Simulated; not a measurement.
# I2CH2P, r2SCAN: a self-consistent calculation at fixed positions

Program: an electronic-structure code (development build), plane waves with its own PAW datasets. The cell is a crystal's, with a point defect. It was generated, and needn't be a real material.

## Input

Lengths are in Å, energies in eV and positions fractional. Keys for the starting density, mixing and convergence are left out.

```yaml
crystal:
  lattice:
    - [-3.842003, -0.022166, 2.521225]
    - [3.818469, 0.030826, 2.484966]
    - [0.035603, 6.87427, 2.515022]
  atoms:
    - { symbol: I, position: [0.092262, 0.101377, 0.262018] }
    - { symbol: I, position: [0.385559, 0.336521, 0.732826] }
    - { symbol: C, position: [0.997917, 0.967307, 0.003727] }
    - { symbol: H, position: [0.733577, 0.94866, 0.013869] }
    - { symbol: H, position: [0.977613, 0.752706, 0.995526] }
    - { symbol: P, position: [0.468986, 0.735856, 0.273378] }
kpoints:
  mp_grid: { grid: [5, 5, 3], shift: [0.0, 0.5, 0.0] }
magnetization:
  spin_polarized: false
scf:
  occupations: { method: methfessel_paxton, width: 0.0473 }
  lower_state_search: "off"
hamiltonian:
  pseudopotentials: { kind: paw }
  xc: r2scan
basis:
  ecutwfc: 500
```

## Result

- Free energy: -16093.2117 eV per cell, -2682.2019 eV per atom (its zero depends on the PAW datasets)
- Energy extrapolated to zero smearing: -16093.2116 eV per cell
- Valence electrons: 45
- k-points at the start of the run: 38
- Spin: not polarised

Electrons near each atom are the smooth valence density's integral over a sphere (radii in Å: I 1.40, C 1.06, H 0.66, P 1.39). The spheres may overlap, only waves up to 11 Å⁻¹ are summed, and the values aren't ionic charges.

| Atom | Electrons |
|---|---|
| I 1 | 15.08 |
| I 2 | 15.08 |
| C 3 | 4.21 |
| H 4 | 0.80 |
| H 5 | 1.06 |
| P 6 | 4.26 |

Long-wave Fourier components of the smooth valence density, as its integral over the cell times exp(-iG·r), in electrons:

| h k l | d, Å | Re | Im |
|---|---|---|---|
| 0 0 1 | 6.869 | 1.96 | -4.02 |
| 1 0 0 | 4.029 | 1.76 | -14.6 |
| 1 0 1 | 4.019 | 5.19 | -14.4 |
| 0 1 1 | 4.004 | 9.59 | -13.2 |
| 0 1 0 | 3.981 | 6.70 | -13.5 |
| 1 -1 0 | 3.830 | 26.1 | -0.86 |
| 0 0 2 | 3.435 | -20.2 | -0.34 |
| 1 -1 -1 | 3.365 | -5.22 | -0.17 |
| 1 -1 1 | 3.326 | 6.95 | -0.82 |
| 1 0 -1 | 3.106 | 2.51 | 16.7 |
| 0 1 2 | 3.100 | -1.34 | 16.4 |
| 1 0 2 | 3.092 | 3.34 | 15.6 |
| 0 1 -1 | 3.068 | -1.60 | 15.9 |
| 1 -1 -2 | 2.575 | -13.6 | 1.15 |

This state isn't known to be the ground state.
